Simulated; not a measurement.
# Cu2Fe2Se4, a composed functional: a self-consistent calculation at fixed positions

Program: an electronic-structure code (development build), plane waves with its own PAW datasets. The cell is a known structure type with other elements put in, at an estimated volume. It was generated, and needn't be a real material.

## Input

Lengths are in Å, energies in eV and positions fractional. Keys for the starting density, mixing and convergence are left out.

```yaml
crystal:
  lattice:
    - [0.0, 5.523798, 0.0]
    - [5.523798, 0.0, 0.0]
    - [2.761899, 2.761899, -5.444311]
  atoms:
    - { symbol: Cu, position: [0.0, 0.0, 0.0] }
    - { symbol: Cu, position: [0.75, 0.25, 0.5] }
    - { symbol: Fe, position: [0.5, 0.5, 0.0] }
    - { symbol: Fe, position: [0.25, 0.75, 0.5] }
    - { symbol: Se, position: [0.375, 0.3779, 0.75] }
    - { symbol: Se, position: [0.6221, 0.125, 0.25] }
    - { symbol: Se, position: [0.875, 0.8721, 0.75] }
    - { symbol: Se, position: [0.1279, 0.625, 0.25] }
kpoints:
  mp_grid: { grid: [4, 4, 4], shift: [0.0, 0.0, 0.5] }
magnetization:
  spin_polarized: false
scf:
  occupations: { method: fermi_dirac }
  lower_state_search: "off"
hamiltonian:
  pseudopotentials: { kind: paw }
  xc: { exchange: rpbe, correlation: lda }
basis:
  ecutwfc: 420
```

## Result

- Free energy: -44405.4153 eV per cell, -5550.6769 eV per atom (its zero depends on the PAW datasets)
- Energy extrapolated to zero smearing: -44405.2731 eV per cell
- Valence electrons: 134
- k-points at the start of the run: 11
- Spin: not polarised

Electrons near each atom are the smooth valence density's integral over a sphere (radii in Å: Cu 1.40, Fe 1.40, Se 1.40). The spheres may overlap, only waves up to 11 Å⁻¹ are summed, and the values aren't ionic charges.

| Atom | Electrons |
|---|---|
| Cu 1 | 18.66 |
| Cu 2 | 18.66 |
| Fe 3 | 15.69 |
| Fe 4 | 15.69 |
| Se 5 | 15.22 |
| Se 6 | 15.22 |
| Se 7 | 15.22 |
| Se 8 | 15.22 |

Long-wave Fourier components of the smooth valence density, as the integral over the cell of the density times exp(-iG·r), in electrons:

| h k l | d, Å | Re | Im |
|---|---|---|---|
| 0 1 0 | 4.926 | 2.74 | -2.74 |
| 0 1 1 | 4.926 | 2.74 | 2.74 |
| 1 0 0 | 4.926 | 2.74 | 2.74 |
| 1 0 1 | 4.926 | 2.74 | -2.74 |
| 1 1 0 | 3.174 | 53.4 | 45.2 |
| 1 1 2 | 3.174 | 53.4 | -45.2 |
| 1 -1 1 | 3.174 | 53.4 | 45.2 |
| 1 -1 -1 | 3.174 | 53.4 | -45.2 |
| 0 1 -1 | 3.033 | 3.44 | 3.44 |
| 1 0 -1 | 3.033 | 3.44 | -3.44 |
| 0 1 2 | 3.033 | 3.44 | -3.44 |
| 1 0 2 | 3.033 | 3.44 | 3.44 |
| 0 2 1 | 2.762 | 8.68 | 0.00 |
| 2 0 1 | 2.762 | 8.68 | 0.00 |

This state isn't known to be the ground state. Spin polarisation was switched off, and a magnetic state may lie much lower.
